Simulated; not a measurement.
# Hg4Cl4S4Cu4, a composed functional: a self-consistent calculation at fixed positions

Program: an electronic-structure code (development build), plane waves with its own PAW datasets. The cell is a known structure type with other elements put in, then strained and with its atoms displaced. It was generated, and needn't be a real material.

## Input

Lengths are in Å, energies in eV and positions fractional. Keys for the starting density, mixing and convergence are left out.

```yaml
crystal:
  lattice:
    - [10.136319, -0.416314, -0.395402]
    - [-0.381991, 9.171278, -0.429347]
    - [-0.163471, -0.193454, 4.124237]
  atoms:
    - { symbol: Hg, position: [0.235795, 0.208688, 0.515874] }
    - { symbol: Hg, position: [0.752368, 0.762882, 0.499331] }
    - { symbol: Cl, position: [0.261907, 0.977353, 0.973835] }
    - { symbol: Cl, position: [0.746279, 0.028461, 0.019714] }
    - { symbol: Hg, position: [0.476618, 0.501883, 0.501175] }
    - { symbol: Hg, position: [0.999346, 0.500931, 0.484925] }
    - { symbol: S, position: [0.486512, 0.245111, 0.513449] }
    - { symbol: S, position: [0.515412, 0.762235, 0.503387] }
    - { symbol: S, position: [0.992258, 0.764787, 0.509968] }
    - { symbol: S, position: [0.026347, 0.254901, 0.490285] }
    - { symbol: Cl, position: [0.247787, 0.541128, 0.999841] }
    - { symbol: Cl, position: [0.747646, 0.458911, 0.023192] }
    - { symbol: Cu, position: [0.574608, 0.208966, 0.991051] }
    - { symbol: Cu, position: [0.428337, 0.796858, 0.014904] }
    - { symbol: Cu, position: [0.077078, 0.789011, 0.999279] }
    - { symbol: Cu, position: [0.921386, 0.191432, 0.036239] }
kpoints:
  mp_grid: { grid: [2, 2, 5], shift: [0.0, 0.5, 0.0] }
magnetization:
  spin_polarized: false
scf:
  occupations: { method: methfessel_paxton, width: 0.1568 }
  lower_state_search: "off"
hamiltonian:
  pseudopotentials: { kind: paw }
  xc: { exchange: { rpw86: 0.39, rpbe: 0.61 }, correlation: lyp }
basis:
  ecutwfc: 420
```

## Result

- Free energy: -89922.0349 eV per cell, -5620.1272 eV per atom (its zero depends on the PAW datasets)
- Energy extrapolated to zero smearing: -89922.0350 eV per cell
- Valence electrons: 208
- k-points at the start of the run: 10
- Spin: not polarised

Electrons near each atom are the smooth valence density's integral over a sphere (radii in Å: Hg 1.40, Cl 1.28, S 1.32, Cu 1.40). The spheres may overlap, only waves up to 11 Å⁻¹ are summed, and the values aren't ionic charges.

| Atom | Electrons |
|---|---|
| Hg 1 | 18.67 |
| Hg 2 | 18.56 |
| Cl 3 | 6.23 |
| Cl 4 | 6.25 |
| Hg 5 | 18.61 |
| Hg 6 | 18.63 |
| S 7 | 5.47 |
| S 8 | 5.50 |
| S 9 | 5.53 |
| S 10 | 5.76 |
| Cl 11 | 6.18 |
| Cl 12 | 6.17 |
| Cu 13 | 18.45 |
| Cu 14 | 18.45 |
| Cu 15 | 18.54 |
| Cu 16 | 18.62 |

Long-wave Fourier components of the smooth valence density, as the integral over the cell of the density times exp(-iG·r), in electrons:

| h k l | d, Å | Re | Im |
|---|---|---|---|
| 1 0 0 | 10.083 | 0.96 | -2.70 |
| 0 1 0 | 9.115 | -9.08 | 1.10 |
| 1 -1 0 | 7.080 | 1.07 | 0.93 |
| 1 1 0 | 6.483 | -0.47 | -0.31 |
| 2 0 0 | 5.042 | 34.6 | 1.41 |
| 2 -1 0 | 4.587 | -21.9 | -3.38 |
| 0 2 0 | 4.557 | -50.6 | -7.15 |
| 1 -2 0 | 4.298 | -4.53 | 0.56 |
| 2 1 0 | 4.256 | -26.6 | -1.55 |
| 0 0 1 | 4.100 | 7.86 | -4.18 |
| 1 2 0 | 4.022 | 4.32 | -6.98 |
| 1 0 -1 | 3.915 | -7.04 | 6.95 |
| 0 1 -1 | 3.885 | 42.5 | -1.18 |
| 1 0 1 | 3.691 | 1.41 | -1.82 |

This state isn't known to be the ground state.
